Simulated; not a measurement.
# Pt3LiF3, r2SCAN: a self-consistent calculation at fixed positions

Program: an electronic-structure code (development build), plane waves with its own PAW datasets. The cell is a known structure type with other elements put in, then strained and with its atoms displaced. It was generated, and needn't be a real material.

## Input

Lengths are in Å, energies in eV and positions fractional. Keys for the starting density, mixing and convergence are left out.

```yaml
crystal:
  lattice:
    - [4.231124, -0.015861, -0.011413]
    - [-0.015861, 4.217208, 0.008041]
    - [-0.011413, 0.008041, 4.235138]
  atoms:
    - { symbol: Pt, position: [0.996706, 0.500253, 0.494313] }
    - { symbol: Pt, position: [0.495488, 0.005329, 0.492654] }
    - { symbol: Pt, position: [0.5007, 0.494558, 0.000175] }
    - { symbol: Li, position: [0.498042, 0.504146, 0.509039] }
    - { symbol: F, position: [0.505184, 0.999942, 0.000678] }
    - { symbol: F, position: [0.995215, 0.499751, 0.999453] }
    - { symbol: F, position: [0.006675, 0.999905, 0.493488] }
kpoints:
  mp_grid: { grid: [4, 4, 4], shift: [0.0, 0.0, 0.5] }
magnetization:
  spin_polarized: false
scf:
  occupations: { method: methfessel_paxton, width: 0.2466 }
  lower_state_search: "off"
hamiltonian:
  pseudopotentials: { kind: paw }
  xc: r2scan
basis:
  ecutwfc: 500
```

## Result

- Free energy: -40233.1728 eV per cell, -5747.5961 eV per atom (its zero depends on the PAW datasets)
- Energy extrapolated to zero smearing: -40233.1727 eV per cell
- Valence electrons: 78
- k-points at the start of the run: 32
- Spin: not polarised

Electrons near each atom are the smooth valence density's integral over a sphere (radii in Å: Pt 1.40, Li 1.40, F 0.96). The spheres may overlap, only waves up to 11 Å⁻¹ are summed, and the values aren't ionic charges.

| Atom | Electrons |
|---|---|
| Pt 1 | 17.27 |
| Pt 2 | 17.28 |
| Pt 3 | 17.27 |
| Li 4 | 6.45 |
| F 5 | 6.80 |
| F 6 | 6.80 |
| F 7 | 6.81 |

Long-wave Fourier components of the smooth valence density, as its integral over the cell times exp(-iG·r), in electrons:

| h k l | d, Å | Re | Im |
|---|---|---|---|
| 0 0 1 | 4.235 | -10.1 | -1.25 |
| 1 0 0 | 4.231 | -10.1 | 0.06 |
| 0 1 0 | 4.217 | -10.1 | -0.85 |
| 1 0 -1 | 3.001 | -14.1 | 0.87 |
| 1 -1 0 | 2.998 | -14.1 | -1.46 |
| 0 1 1 | 2.994 | -14.1 | -0.55 |
| 1 0 1 | 2.985 | -14.1 | 0.55 |
| 0 1 -1 | 2.983 | -14.0 | 0.39 |
| 1 1 0 | 2.976 | -14.1 | -0.06 |
| 1 -1 -1 | 2.454 | 10.5 | -0.05 |
| 1 -1 1 | 2.439 | 10.3 | 1.17 |
| 1 1 -1 | 2.436 | 10.3 | -0.01 |
| 1 1 1 | 2.433 | 10.3 | 1.21 |
| 0 0 2 | 2.118 | 35.4 | 1.33 |

This state isn't known to be the ground state.
